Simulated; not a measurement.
# Ag2S2, r2SCAN: a self-consistent calculation at fixed positions

Program: an electronic-structure code (development build), plane waves with its own PAW datasets. The cell is a known structure type with other elements put in, then strained and with its atoms displaced. It was generated, and needn't be a real material.

## Input

Lengths are in Å, energies in eV and positions fractional. Keys for the starting density, mixing and convergence are left out.

```yaml
crystal:
  lattice:
    - [2.069647, 3.419049, -0.03592]
    - [-1.932292, 3.339747, -0.063535]
    - [0.045067, -0.093711, 6.495666]
  atoms:
    - { symbol: Ag, position: [0.665701, 0.677727, 0.005281] }
    - { symbol: Ag, position: [0.335792, 0.326655, 0.498912] }
    - { symbol: S, position: [0.679148, 0.658, 0.375208] }
    - { symbol: S, position: [0.345934, 0.33411, 0.864525] }
kpoints:
  mp_grid: { grid: [5, 5, 3], shift: [0.0, 0.5, 0.5] }
magnetization:
  spin_polarized: false
scf:
  occupations: { method: fermi_dirac }
  lower_state_search: "off"
hamiltonian:
  pseudopotentials: { kind: paw }
  xc: r2scan
basis:
  ecutwfc: 500
```

## Result

- Free energy: -17018.9775 eV per cell, -4254.7444 eV per atom (its zero depends on the PAW datasets)
- Energy extrapolated to zero smearing: -17018.9287 eV per cell
- Valence electrons: 50
- k-points at the start of the run: 38
- Spin: not polarised

Electrons near each atom are the smooth valence density's integral over a sphere (radii in Å: Ag 1.40, S 1.32). The spheres may overlap, only waves up to 11 Å⁻¹ are summed, and the values aren't ionic charges.

| Atom | Electrons |
|---|---|
| Ag 1 | 18.15 |
| Ag 2 | 18.21 |
| S 3 | 5.39 |
| S 4 | 5.37 |

Long-wave Fourier components of the smooth valence density, as its integral over the cell times exp(-iG·r), in electrons:

| h k l | d, Å | Re | Im |
|---|---|---|---|
| 0 0 1 | 6.493 | -0.25 | -0.45 |
| 1 0 0 | 3.504 | -17.4 | 0.33 |
| 0 1 0 | 3.382 | -15.5 | 0.09 |
| 1 1 0 | 3.376 | -17.6 | 0.42 |
| 0 0 2 | 3.247 | 26.1 | 5.13 |
| 1 0 -1 | 3.087 | -3.77 | 18.9 |
| 1 0 1 | 3.080 | 3.59 | 18.8 |
| 0 1 -1 | 3.033 | -3.12 | 19.3 |
| 1 1 -1 | 3.032 | 3.50 | -18.6 |
| 0 1 1 | 2.966 | 3.89 | 19.6 |
| 1 1 1 | 2.960 | -3.67 | -17.6 |
| 1 0 -2 | 2.384 | -11.0 | 1.42 |
| 1 0 2 | 2.378 | -9.81 | -1.02 |
| 1 1 -2 | 2.376 | -10.2 | 1.14 |

This state isn't known to be the ground state.
